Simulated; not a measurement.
# Mn2O6Pb2, PBE: a self-consistent calculation at fixed positions

Program: an electronic-structure code (development build), plane waves with its own PAW datasets. The cell is a known structure type with other elements put in, at an estimated volume. It was generated, and needn't be a real material.

## Input

Lengths are in Å, energies in eV and positions fractional. Keys for the starting density, mixing and convergence are left out.

```yaml
crystal:
  lattice:
    - [0.0, 3.80239595, 3.80239595]
    - [3.80239595, 0.0, 3.80239595]
    - [3.80239595, 3.80239595, 0.0]
  atoms:
    - { symbol: Mn, position: [0.0, 0.0, 0.0], spin: 3.0 }
    - { symbol: Mn, position: [0.5, 0.5, 0.5], spin: -3.0 }
    - { symbol: O, position: [0.75, 0.25, 0.25] }
    - { symbol: O, position: [0.25, 0.75, 0.75] }
    - { symbol: O, position: [0.25, 0.75, 0.25] }
    - { symbol: O, position: [0.75, 0.25, 0.75] }
    - { symbol: O, position: [0.25, 0.25, 0.75] }
    - { symbol: O, position: [0.75, 0.75, 0.25] }
    - { symbol: Pb, position: [0.25, 0.25, 0.25] }
    - { symbol: Pb, position: [0.75, 0.75, 0.75] }
kpoints:
  mp_grid: { grid: [4, 4, 4], shift: [0.0, 0.0, 0.0] }
magnetization:
  spin_polarized: true
scf:
  occupations: { method: gaussian, width: 0.0136 }
hamiltonian:
  pseudopotentials: { kind: paw }
  xc: pbe
basis:
  ecutwfc: 420
```

## Result

- Free energy: -35013.8585 eV per cell, -3501.3858 eV per atom (its zero depends on the PAW datasets)
- Energy extrapolated to zero smearing: -35013.8585 eV per cell
- Valence electrons: 94
- k-points at the start of the run: 8
- Spin: collinear
- Total spin moment of the cell: about 0.0 μB

Electrons near each atom are the smooth valence density's integral over a sphere (radii in Å: Mn 1.40, O 0.95, Pb 1.40). The spheres may overlap, only waves up to 11 Å⁻¹ are summed, and the values aren't ionic charges. The spin moments are the program's own, from other spheres that don't overlap.

| Atom | Electrons | Spin moment, μB |
|---|---|---|
| Mn 1 | 15.82 | 2.17 |
| Mn 2 | 15.82 | -2.17 |
| O 3 | 5.70 | 0.00 |
| O 4 | 5.70 | 0.00 |
| O 5 | 5.70 | 0.00 |
| O 6 | 5.70 | 0.00 |
| O 7 | 5.70 | 0.00 |
| O 8 | 5.70 | 0.00 |
| Pb 9 | 11.85 | 0.00 |
| Pb 10 | 11.85 | 0.00 |

Long-wave Fourier components of the smooth valence density, as the integral over the cell of the density times exp(-iG·r), in electrons:

| h k l | d, Å | Re | Im |
|---|---|---|---|
| 0 1 1 | 3.802 | 14.8 | 0.00 |
| 1 0 1 | 3.802 | 14.8 | 0.00 |
| 1 1 0 | 3.802 | 14.8 | 0.00 |
| 0 1 -1 | 2.689 | 23.9 | 0.00 |
| 1 0 -1 | 2.689 | 23.9 | 0.00 |
| 1 1 2 | 2.689 | 23.9 | 0.00 |
| 1 2 1 | 2.689 | 23.9 | 0.00 |
| 1 -1 0 | 2.689 | 23.9 | 0.00 |
| 2 1 1 | 2.689 | 23.9 | 0.00 |
| 0 0 2 | 2.195 | -14.2 | 0.00 |
| 0 2 0 | 2.195 | -14.2 | 0.00 |
| 2 0 0 | 2.195 | -14.2 | 0.00 |
| 2 2 2 | 2.195 | -14.2 | 0.00 |
| 0 2 2 | 1.901 | 38.7 | 0.00 |

This state isn't known to be the ground state.
